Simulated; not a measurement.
# Li4Cl4O8, r2SCAN: a self-consistent calculation at fixed positions

Program: an electronic-structure code (development build), plane waves with its own PAW datasets. The cell is strained, with displaced atoms. It was generated, and needn't be a real material.

## Input

Lengths are in Å, energies in eV and positions fractional. Keys for the starting density, mixing and convergence are left out.

```yaml
crystal:
  lattice:
    - [4.636789, -0.03696, -0.036684]
    - [-0.03696, 4.60235, -0.003882]
    - [-0.079998, -0.008465, 9.915174]
  atoms:
    - { symbol: Li, position: [0.271552, 0.770249, 0.246972] }
    - { symbol: Li, position: [0.750475, 0.272153, 0.756666] }
    - { symbol: Li, position: [0.738698, 0.24406, 0.247325] }
    - { symbol: Li, position: [0.25654, 0.740592, 0.746465] }
    - { symbol: Cl, position: [0.748672, 0.724219, 0.063646] }
    - { symbol: Cl, position: [0.756979, 0.73092, 0.564669] }
    - { symbol: Cl, position: [0.262679, 0.241964, 0.433914] }
    - { symbol: Cl, position: [0.248835, 0.233347, 0.932712] }
    - { symbol: O, position: [0.566551, 0.549828, 0.151559] }
    - { symbol: O, position: [0.966645, 0.552737, 0.660689] }
    - { symbol: O, position: [0.930837, 0.934344, 0.150306] }
    - { symbol: O, position: [0.524924, 0.945868, 0.649393] }
    - { symbol: O, position: [0.046696, 0.449471, 0.338188] }
    - { symbol: O, position: [0.43137, 0.427762, 0.838623] }
    - { symbol: O, position: [0.442341, 0.045448, 0.341996] }
    - { symbol: O, position: [0.053508, 0.027775, 0.845969] }
kpoints:
  mp_grid: { grid: [4, 4, 2], shift: [0.5, 0.0, 0.5] }
magnetization:
  spin_polarized: false
scf:
  occupations: { method: fermi_dirac }
  lower_state_search: "off"
hamiltonian:
  pseudopotentials: { kind: paw }
  xc: r2scan
basis:
  ecutwfc: 500
```

## Result

- Free energy: -9694.1053 eV per cell, -605.8816 eV per atom (its zero depends on the PAW datasets)
- Energy extrapolated to zero smearing: -9694.1052 eV per cell
- Valence electrons: 88
- k-points at the start of the run: 16
- Spin: not polarised

Electrons near each atom are the smooth valence density's integral over a sphere (radii in Å: Li 1.40, Cl 1.28, O 0.95). The spheres may overlap, only waves up to 11 Å⁻¹ are summed, and the values aren't ionic charges.

| Atom | Electrons |
|---|---|
| Li 1 | 3.94 |
| Li 2 | 3.71 |
| Li 3 | 3.93 |
| Li 4 | 4.39 |
| Cl 5 | 8.01 |
| Cl 6 | 6.94 |
| Cl 7 | 7.14 |
| Cl 8 | 7.53 |
| O 9 | 6.02 |
| O 10 | 5.80 |
| O 11 | 5.90 |
| O 12 | 5.65 |
| O 13 | 5.68 |
| O 14 | 5.88 |
| O 15 | 5.88 |
| O 16 | 5.85 |

Long-wave Fourier components of the smooth valence density, as its integral over the cell times exp(-iG·r), in electrons:

| h k l | d, Å | Re | Im |
|---|---|---|---|
| 0 0 1 | 9.914 | 0.55 | 0.16 |
| 0 0 2 | 4.957 | -11.6 | -0.43 |
| 1 0 0 | 4.636 | -0.47 | -1.05 |
| 0 1 0 | 4.602 | -0.38 | 0.83 |
| 1 0 -1 | 4.226 | -1.59 | 0.66 |
| 0 1 -1 | 4.177 | -0.14 | 0.40 |
| 1 0 1 | 4.174 | 3.21 | 1.93 |
| 0 1 1 | 4.171 | 0.14 | -0.28 |
| 1 0 -2 | 3.413 | -22.1 | 0.71 |
| 0 1 -2 | 3.376 | -21.4 | -1.40 |
| 0 1 2 | 3.369 | 23.0 | 2.05 |
| 1 0 2 | 3.359 | 21.7 | 1.35 |
| 0 0 3 | 3.305 | -0.12 | -0.25 |
| 1 -1 0 | 3.292 | 9.40 | -3.63 |

This state isn't known to be the ground state.
